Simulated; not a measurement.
# Sn2Mn2F12, LDA: a self-consistent calculation at fixed positions

Program: an electronic-structure code (development build), plane waves with its own PAW datasets. The cell matches entry 1537431 of the Crystallography Open Database, at 0.999 times its volume per atom.

## Input

Lengths are in Å, energies in eV and positions fractional. Keys for the starting density, mixing and convergence are left out.

```yaml
crystal:
  lattice:
    - [0.0, 3.12257444, 9.42132811]
    - [-2.70423308, -1.56128722, 9.42132811]
    - [2.70423308, -1.56128722, 9.42132811]
  symmetry: { detect: false, time_reversal: true }
  atoms:
    - { symbol: Sn, position: [0.0, 0.0, 0.0] }
    - { symbol: Sn, position: [0.5, 0.5, 0.5] }
    - { symbol: Mn, position: [0.25, 0.25, 0.25], spin: 4.5 }
    - { symbol: Mn, position: [0.75, 0.75, 0.75], spin: 4.5 }
    - { symbol: F, position: [0.1055, 0.7035, 0.3155] }
    - { symbol: F, position: [0.6055, 0.2035, 0.8155] }
    - { symbol: F, position: [0.3155, 0.1055, 0.7035] }
    - { symbol: F, position: [0.8155, 0.6055, 0.2035] }
    - { symbol: F, position: [0.2035, 0.8155, 0.6055] }
    - { symbol: F, position: [0.7035, 0.3155, 0.1055] }
    - { symbol: F, position: [0.3945, 0.7965, 0.1845] }
    - { symbol: F, position: [0.8945, 0.2965, 0.6845] }
    - { symbol: F, position: [0.1845, 0.3945, 0.7965] }
    - { symbol: F, position: [0.6845, 0.8945, 0.2965] }
    - { symbol: F, position: [0.2965, 0.6845, 0.8945] }
    - { symbol: F, position: [0.7965, 0.1845, 0.3945] }
kpoints:
  mp_grid: { grid: [4, 4, 4], shift: [0.0, 0.0, 0.0] }
magnetization:
  spin_polarized: true
scf:
  occupations: { method: gaussian, width: 0.0197 }
  lower_state_search: standard
hamiltonian:
  pseudopotentials: { kind: paw }
  xc: lda
basis:
  ecutwfc: 420
```

## Result

- Free energy: -28965.4293 eV per cell, -1810.3393 eV per atom (its zero depends on the PAW datasets)
- Energy extrapolated to zero smearing: -28965.4293 eV per cell
- Valence electrons: 142
- k-points at the start of the run: 36
- Spin: collinear
- Total spin moment of the cell: about 0.0 μB

Electrons near each atom are the smooth valence density's integral over a sphere (radii in Å: Sn 1.40, Mn 1.40, F 0.96). The spheres may overlap, only waves up to 11 Å⁻¹ are summed, and the values aren't ionic charges. The spin moments are the program's own, from other spheres that don't overlap.

| Atom | Electrons | Spin moment, μB |
|---|---|---|
| Sn 1 | 12.50 | 0.00 |
| Sn 2 | 12.50 | 0.00 |
| Mn 3 | 13.35 | 4.49 |
| Mn 4 | 13.35 | -4.49 |
| F 5 | 6.63 | -0.02 |
| F 6 | 6.63 | 0.02 |
| F 7 | 6.63 | -0.02 |
| F 8 | 6.63 | 0.02 |
| F 9 | 6.63 | 0.02 |
| F 10 | 6.63 | -0.02 |
| F 11 | 6.63 | -0.02 |
| F 12 | 6.63 | 0.02 |
| F 13 | 6.63 | -0.02 |
| F 14 | 6.63 | 0.02 |
| F 15 | 6.63 | 0.02 |
| F 16 | 6.63 | -0.02 |

Long-wave Fourier components of the smooth valence density, as its integral over the cell times exp(-iG·r), in electrons:

| h k l | d, Å | Re | Im |
|---|---|---|---|
| 2 2 2 | 4.711 | -3.06 | 0.00 |
| 1 0 1 | 4.446 | 8.40 | 0.00 |
| 1 1 0 | 4.446 | 8.40 | 0.00 |
| 0 1 1 | 4.446 | 8.40 | 0.00 |
| 1 1 2 | 3.904 | 33.8 | 0.00 |
| 1 2 1 | 3.904 | 33.8 | 0.00 |
| 2 1 1 | 3.904 | 33.8 | 0.00 |
| 3 2 3 | 2.821 | 42.1 | 0.00 |
| 3 3 2 | 2.821 | 42.1 | 0.00 |
| 2 3 3 | 2.821 | 42.1 | 0.00 |
| 0 1 -1 | 2.704 | 6.68 | 0.00 |
| 1 0 -1 | 2.704 | 6.68 | 0.00 |
| 1 -1 0 | 2.704 | 6.68 | 0.00 |
| 3 3 4 | 2.420 | -13.9 | 0.00 |

This state isn't known to be the ground state.
